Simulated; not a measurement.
# Au3In2, a composed functional: a self-consistent calculation at fixed positions

Program: an electronic-structure code (development build), plane waves with its own PAW datasets. The cell is a known structure type with other elements put in, then strained and with its atoms displaced. It was generated, and needn't be a real material.

## Input

Lengths are in Å, energies in eV and positions fractional. Keys for the starting density, mixing and convergence are left out.

```yaml
crystal:
  lattice:
    - [-2.086276, 3.397522, 4.263008]
    - [4.086612, -0.021664, -0.024148]
    - [2.050359, 3.377666, -4.264454]
  atoms:
    - { symbol: Au, position: [0.035305, 0.082818, 0.030655] }
    - { symbol: Au, position: [0.725355, 0.494633, 0.678988] }
    - { symbol: Au, position: [0.352817, 0.575427, 0.238855] }
    - { symbol: In, position: [0.682071, 0.242649, 0.251394] }
    - { symbol: In, position: [0.287914, 0.752182, 0.728168] }
kpoints:
  mp_grid: { grid: [2, 4, 2], shift: [0, 0, 0] }
magnetization:
  spin_polarized: false
scf:
  occupations: { method: fermi_dirac }
hamiltonian:
  pseudopotentials: { kind: paw }
  xc:
    exchange: pbe
    correlation: pbe
    exx: { coeff: 0.243, omega: 0.195 }
basis:
  ecutwfc: 420
```

## Result

The hybrid ran on the mesh above. Its free energy and density were then corrected to a 4×5×4 mesh, by adding the change that a PBE run showed between the two meshes.

- Free energy: -50659.6108 eV per cell, -10131.9222 eV per atom (its zero depends on the PAW datasets)
- Valence electrons: 83
- k-points at the start of the run: 12
- Spin: not polarised

Electrons near each atom are the smooth valence density's integral over a sphere (radii in Å: Au 1.40, In 1.40). The spheres may overlap, only waves up to 11 Å⁻¹ are summed, and the values aren't ionic charges.

| Atom | Electrons |
|---|---|
| Au 1 | 17.84 |
| Au 2 | 17.79 |
| Au 3 | 17.99 |
| In 4 | 11.35 |
| In 5 | 11.30 |

Long-wave Fourier components of the smooth valence density, as its integral over the cell times exp(-iG·r), in electrons:

| h k l | d, Å | Re | Im |
|---|---|---|---|
| 0 0 1 | 5.300 | 8.46 | -4.73 |
| 1 0 0 | 5.297 | -3.35 | -1.11 |
| 1 0 -1 | 4.251 | 22.5 | -14.9 |
| 1 -1 -1 | 3.700 | -7.72 | 14.3 |
| 0 1 0 | 3.666 | -13.4 | -1.03 |
| 1 -1 0 | 3.516 | 0.35 | 2.55 |
| 0 1 1 | 3.483 | 4.42 | -9.57 |
| 1 0 1 | 3.388 | 6.12 | -2.95 |
| 2 -1 -1 | 2.723 | 27.1 | 0.13 |
| 1 -1 -2 | 2.708 | 24.6 | 3.61 |
| 0 1 -1 | 2.696 | 22.3 | -3.40 |
| 1 1 0 | 2.681 | 31.7 | -11.5 |
| 0 0 2 | 2.650 | -20.3 | -15.2 |
| 2 0 0 | 2.649 | -13.6 | 0.34 |

This state isn't known to be the ground state.
